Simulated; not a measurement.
# V2Cl2O2, r2SCAN +U: a self-consistent calculation at fixed positions

Program: an electronic-structure code (development build), plane waves with its own PAW datasets. The cell matches entry 2106692 of the Crystallography Open Database, at 0.985 times its volume per atom.

## Input

Lengths are in Å, energies in eV and positions fractional. Keys for the starting density, mixing and convergence are left out.

```yaml
crystal:
  lattice:
    - [3.76144931, 0.0, 0.0]
    - [0.0, 3.28380495, 0.0]
    - [0.0, 0.0, 7.87118096]
  atoms:
    - { symbol: V, position: [0.0, 0.5, 0.1148] }
    - { symbol: V, position: [0.5, 0.0, 0.8852] }
    - { symbol: Cl, position: [0.0, 0.0, 0.3279] }
    - { symbol: Cl, position: [0.5, 0.5, 0.6721] }
    - { symbol: O, position: [0.0, 0.0, 0.9542] }
    - { symbol: O, position: [0.5, 0.5, 0.0458] }
kpoints:
  mp_grid: { grid: [5, 6, 3], shift: [0.0, 0.0, 0.0] }
magnetization:
  spin_polarized: true
scf:
  occupations: { method: cold, width: 0.0879 }
hamiltonian:
  pseudopotentials: { kind: paw }
  xc: r2scan
  hubbard:
    projectors: all-electron-ortho-atomic
    sites: [{ species: V, l: d, u_eff: 3.07 }]
basis:
  ecutwfc: 500
```

## Result

- Free energy: -9143.0539 eV per cell, -1523.8423 eV per atom (its zero depends on the PAW datasets)
- Energy extrapolated to zero smearing: -9143.0539 eV per cell
- Valence electrons: 52
- k-points at the start of the run: 24
- Spin: collinear
- Total spin moment of the cell: about 4.0 μB

Electrons near each atom are the smooth valence density's integral over a sphere (radii in Å: V 1.40, Cl 1.28, O 0.95). The spheres may overlap, only waves up to 11 Å⁻¹ are summed, and the values aren't ionic charges. The spin moments are the program's own, from other spheres that don't overlap.

| Atom | Electrons | Spin moment, μB |
|---|---|---|
| V 1 | 12.58 | 1.55 |
| V 2 | 12.58 | 1.55 |
| Cl 3 | 6.32 | 0.00 |
| Cl 4 | 6.32 | 0.00 |
| O 5 | 5.85 | 0.00 |
| O 6 | 5.85 | 0.00 |

Long-wave Fourier components of the smooth valence density, as its integral over the cell times exp(-iG·r), in electrons:

| h k l | d, Å | Re | Im |
|---|---|---|---|
| 0 0 1 | 7.871 | 22.9 | 0.00 |
| 0 0 2 | 3.936 | 5.82 | 0.00 |
| 1 0 1 | 3.394 | 0.00 | -16.2 |
| 1 0 -1 | 3.394 | 0.00 | 16.2 |
| 0 1 1 | 3.031 | 0.00 | 7.04 |
| 0 1 -1 | 3.031 | 0.00 | -7.04 |
| 1 0 2 | 2.719 | 0.00 | -5.73 |
| 1 0 -2 | 2.719 | 0.00 | 5.73 |
| 0 0 3 | 2.624 | 2.64 | 0.00 |
| 0 1 2 | 2.521 | 0.00 | 22.9 |
| 0 1 -2 | 2.521 | 0.00 | -22.9 |
| 1 1 0 | 2.474 | -1.30 | 0.00 |
| 1 -1 0 | 2.474 | -1.30 | 0.00 |
| 1 1 1 | 2.360 | -5.08 | 0.00 |

This state isn't known to be the ground state.
